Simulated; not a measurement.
# Sb4Be4Na4, r2SCAN: a self-consistent calculation at fixed positions

Program: an electronic-structure code (development build), plane waves with its own PAW datasets. The cell is strained, with displaced atoms. It was generated, and needn't be a real material.

## Input

Lengths are in Å, energies in eV and positions fractional. Keys for the starting density, mixing and convergence are left out.

```yaml
crystal:
  lattice:
    - [6.19953, 3.537349, -0.014796]
    - [-2.113281, 3.618358, -0.005125]
    - [4.145531, -0.060093, 9.66058]
  atoms:
    - { symbol: Sb, position: [0.063834, 0.667129, 0.241473] }
    - { symbol: Sb, position: [0.564452, 0.131865, 0.22335] }
    - { symbol: Sb, position: [0.458885, 0.882545, 0.753325] }
    - { symbol: Sb, position: [0.932103, 0.377871, 0.759226] }
    - { symbol: Be, position: [0.343185, 0.37631, 0.737142] }
    - { symbol: Be, position: [0.782127, 0.875803, 0.764817] }
    - { symbol: Be, position: [0.185317, 0.130881, 0.256288] }
    - { symbol: Be, position: [0.709353, 0.612968, 0.226069] }
    - { symbol: Na, position: [0.960924, 0.970689, 0.020119] }
    - { symbol: Na, position: [0.458806, 0.563633, 0.020311] }
    - { symbol: Na, position: [0.203191, 0.756738, 0.501778] }
    - { symbol: Na, position: [0.724066, 0.224561, 0.511672] }
kpoints:
  mp_grid: { grid: [3, 5, 2], shift: [0.0, 0.0, 0.0] }
magnetization:
  spin_polarized: false
scf:
  occupations: { method: cold, width: 0.0211 }
  lower_state_search: "off"
hamiltonian:
  pseudopotentials: { kind: paw }
  xc: r2scan
basis:
  ecutwfc: 500
```

## Result

- Free energy: -32326.1524 eV per cell, -2693.8460 eV per atom (its zero depends on the PAW datasets)
- Energy extrapolated to zero smearing: -32326.1524 eV per cell
- Valence electrons: 104
- k-points at the start of the run: 16
- Spin: not polarised

Electrons near each atom are the smooth valence density's integral over a sphere (radii in Å: Sb 1.40, Be 1.31, Na 1.40). The spheres may overlap, only waves up to 11 Å⁻¹ are summed, and the values aren't ionic charges.

| Atom | Electrons |
|---|---|
| Sb 1 | 13.40 |
| Sb 2 | 13.34 |
| Sb 3 | 13.41 |
| Sb 4 | 13.27 |
| Be 5 | 1.81 |
| Be 6 | 1.94 |
| Be 7 | 1.93 |
| Be 8 | 1.81 |
| Na 9 | 8.25 |
| Na 10 | 8.25 |
| Na 11 | 8.17 |
| Na 12 | 8.19 |

Long-wave Fourier components of the smooth valence density, as the integral over the cell of the density times exp(-iG·r), in electrons:

| h k l | d, Å | Re | Im |
|---|---|---|---|
| 0 0 1 | 9.665 | 4.37 | -1.21 |
| 1 0 0 | 6.704 | 0.06 | 2.65 |
| 1 0 1 | 6.687 | -4.80 | -0.68 |
| 0 0 2 | 4.833 | -22.0 | -8.81 |
| 1 0 -1 | 4.793 | 0.72 | 2.28 |
| 1 0 2 | 4.773 | 2.98 | 1.86 |
| 0 1 -1 | 4.097 | -3.05 | 4.77 |
| 0 1 0 | 4.093 | 4.11 | 5.48 |
| 1 -1 1 | 3.629 | 4.32 | 2.81 |
| 1 1 0 | 3.598 | 11.8 | 7.74 |
| 2 0 1 | 3.569 | -1.33 | 11.5 |
| 0 1 -2 | 3.517 | 0.96 | 4.71 |
| 0 1 1 | 3.509 | 2.08 | 1.64 |
| 1 0 -2 | 3.405 | -0.15 | -4.41 |

This state isn't known to be the ground state.
